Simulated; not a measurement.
# Mn2Cl4, a composed functional: a self-consistent calculation at fixed positions

Program: an electronic-structure code (development build), plane waves with its own PAW datasets. The cell is disordered. It was generated, and needn't be a real material.

## Input

Lengths are in Å, energies in eV and positions fractional. Keys for the starting density, mixing and convergence are left out.

```yaml
crystal:
  lattice:
    - [5.590462, 0.30025, -0.391391]
    - [-0.907872, 5.341866, -0.417087]
    - [-0.309709, -0.639427, 4.72698]
  atoms:
    - { symbol: Mn, position: [0.228722, 0.565496, 0.982824] }
    - { symbol: Mn, position: [0.14103, 0.979141, 0.592645] }
    - { symbol: Cl, position: [0.937486, 0.416786, 0.402784] }
    - { symbol: Cl, position: [0.474386, 0.395933, 0.485838] }
    - { symbol: Cl, position: [0.613333, 0.104883, 0.984163] }
    - { symbol: Cl, position: [0.613754, 0.873167, 0.433106] }
kpoints:
  mp_grid: { grid: [3, 4, 4], shift: [0.0, 0.0, 0.5] }
magnetization:
  spin_polarized: false
scf:
  occupations: { method: fermi_dirac }
  lower_state_search: "off"
hamiltonian:
  pseudopotentials: { kind: paw }
  xc: { exchange: b88, correlation: lyp }
basis:
  ecutwfc: 420
```

## Result

- Free energy: -12143.2710 eV per cell, -2023.8785 eV per atom (its zero depends on the PAW datasets)
- Energy extrapolated to zero smearing: -12142.9321 eV per cell
- Valence electrons: 58
- k-points at the start of the run: 24
- Spin: not polarised

Electrons near each atom are the smooth valence density's integral over a sphere (radii in Å: Mn 1.40, Cl 1.28). The spheres may overlap, only waves up to 11 Å⁻¹ are summed, and the values aren't ionic charges.

| Atom | Electrons |
|---|---|
| Mn 1 | 13.65 |
| Mn 2 | 13.65 |
| Cl 3 | 6.09 |
| Cl 4 | 6.10 |
| Cl 5 | 6.10 |
| Cl 6 | 6.10 |

Long-wave Fourier components of the smooth valence density, as the integral over the cell of the density times exp(-iG·r), in electrons:

| h k l | d, Å | Re | Im |
|---|---|---|---|
| 1 0 0 | 5.502 | 0.95 | -14.4 |
| 0 1 0 | 5.276 | 0.02 | 1.24 |
| 0 0 1 | 4.622 | -7.01 | 3.18 |
| 1 -1 0 | 4.106 | -5.54 | 3.44 |
| 0 1 -1 | 3.920 | -11.4 | -4.66 |
| 1 0 -1 | 3.870 | -12.0 | -7.61 |
| 1 1 0 | 3.566 | 6.44 | 6.71 |
| 1 0 1 | 3.280 | 3.65 | -0.91 |
| 1 1 -1 | 3.249 | -2.47 | 12.9 |
| 0 1 1 | 3.156 | -13.4 | 8.20 |
| 1 -1 1 | 3.138 | -8.23 | 18.6 |
| 1 -1 -1 | 3.006 | -18.8 | 10.5 |
| 2 0 0 | 2.751 | -5.61 | -15.2 |
| 0 2 0 | 2.638 | 18.4 | 0.78 |

This state isn't known to be the ground state. Spin polarisation was switched off, and a magnetic state may lie much lower.
